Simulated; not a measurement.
# Fe2Ni4S8, r2SCAN +U: a self-consistent calculation at fixed positions

Program: an electronic-structure code (development build), plane waves with its own PAW datasets. The cell is a slab in vacuum. It was generated, and needn't be a real material.

## Input

Lengths are in Å, energies in eV and positions fractional. Keys for the starting density, mixing and convergence are left out.

```yaml
crystal:
  lattice:
    - [6.495126, 0.0, 0.0]
    - [-0.076681, 6.543936, 0.0]
    - [0.0, 0.0, 20.60401655]
  atoms:
    - { symbol: Fe, position: [0.170543, 0.065503, 0.41254092] }
    - { symbol: Fe, position: [0.175091, 0.563782, 0.52746814] }
    - { symbol: Ni, position: [0.944482, 0.051649, 0.58150913] }
    - { symbol: Ni, position: [0.686709, 0.315915, 0.46482948] }
    - { symbol: Ni, position: [0.697849, 0.810496, 0.46685092] }
    - { symbol: Ni, position: [0.446448, 0.046683, 0.58073034] }
    - { symbol: S, position: [0.467905, 0.06535, 0.46942662] }
    - { symbol: S, position: [0.196258, 0.283516, 0.58587045] }
    - { symbol: S, position: [0.688467, 0.299855, 0.57488842] }
    - { symbol: S, position: [0.455832, 0.568672, 0.46246348] }
    - { symbol: S, position: [0.688599, 0.830368, 0.57806639] }
    - { symbol: S, position: [0.919522, 0.561352, 0.46137897] }
    - { symbol: S, position: [0.906581, 0.07147, 0.47181239] }
    - { symbol: S, position: [0.195594, 0.827722, 0.58745908] }
kpoints:
  mp_grid: { grid: [3, 3, 1], shift: [0.5, 0.0, 0.0] }
magnetization:
  spin_polarized: false
scf:
  occupations: { method: fermi_dirac }
  lower_state_search: "off"
hamiltonian:
  pseudopotentials: { kind: paw }
  xc: r2scan
  hubbard:
    projectors: all-electron-ortho-atomic
    sites:
      - { species: Fe, l: d, u_eff: 6.78 }
      - { species: Ni, l: d, u_eff: 5.43 }
efield:
  axis: 3
  dipole_correction: true
basis:
  ecutwfc: 500
```

## Result

- Free energy: -39580.2959 eV per cell, -2827.1640 eV per atom (its zero depends on the PAW datasets)
- Energy extrapolated to zero smearing: -39580.1868 eV per cell
- Valence electrons: 152
- k-points at the start of the run: 5
- Spin: not polarised

Electrons near each atom are the smooth valence density's integral over a sphere (radii in Å: Fe 1.40, Ni 1.38, S 1.32). The spheres may overlap, only waves up to 11 Å⁻¹ are summed, and the values aren't ionic charges.

| Atom | Electrons |
|---|---|
| Fe 1 | 15.29 |
| Fe 2 | 16.04 |
| Ni 3 | 18.12 |
| Ni 4 | 18.29 |
| Ni 5 | 18.20 |
| Ni 6 | 18.24 |
| S 7 | 5.55 |
| S 8 | 5.44 |
| S 9 | 5.24 |
| S 10 | 5.41 |
| S 11 | 5.39 |
| S 12 | 5.54 |
| S 13 | 5.72 |
| S 14 | 5.56 |

Eigenvalues of the Hubbard occupation matrices (for one spin):

- Fe 1 3d: 0.03 0.23 0.98 0.99 1.00
- Fe 2 3d: 0.14 0.24 0.93 0.98 0.98
- Ni 3 3d: 0.58 0.86 0.97 0.98 0.99
- Ni 4 3d: 0.58 0.83 0.98 0.98 0.99
- Ni 5 3d: 0.58 0.83 0.98 0.98 0.99
- Ni 6 3d: 0.58 0.85 0.97 0.98 0.99

Long-wave Fourier components of the smooth valence density, as its integral over the cell times exp(-iG·r), in electrons:

| h k l | d, Å | Re | Im |
|---|---|---|---|
| 0 0 1 | 20.604 | -139 | 11.0 |
| 0 0 2 | 10.302 | 104 | -16.7 |
| 0 0 3 | 6.868 | -57.3 | 14.3 |
| 0 1 0 | 6.544 | 33.2 | -11.0 |
| 1 0 0 | 6.495 | -0.01 | 8.38 |
| 0 1 1 | 6.237 | -25.7 | 17.1 |
| 0 1 -1 | 6.237 | -28.4 | 0.69 |
| 1 0 1 | 6.194 | 4.33 | -9.45 |
| 1 0 -1 | 6.194 | -2.55 | -10.3 |
| 0 1 2 | 5.524 | 8.56 | -17.0 |
| 0 1 -2 | 5.524 | 13.1 | 10.7 |
| 1 0 2 | 5.494 | -10.8 | 12.0 |
| 1 0 -2 | 5.494 | 4.62 | 15.0 |
| 0 0 4 | 5.151 | 12.9 | -4.28 |

This state isn't known to be the ground state.
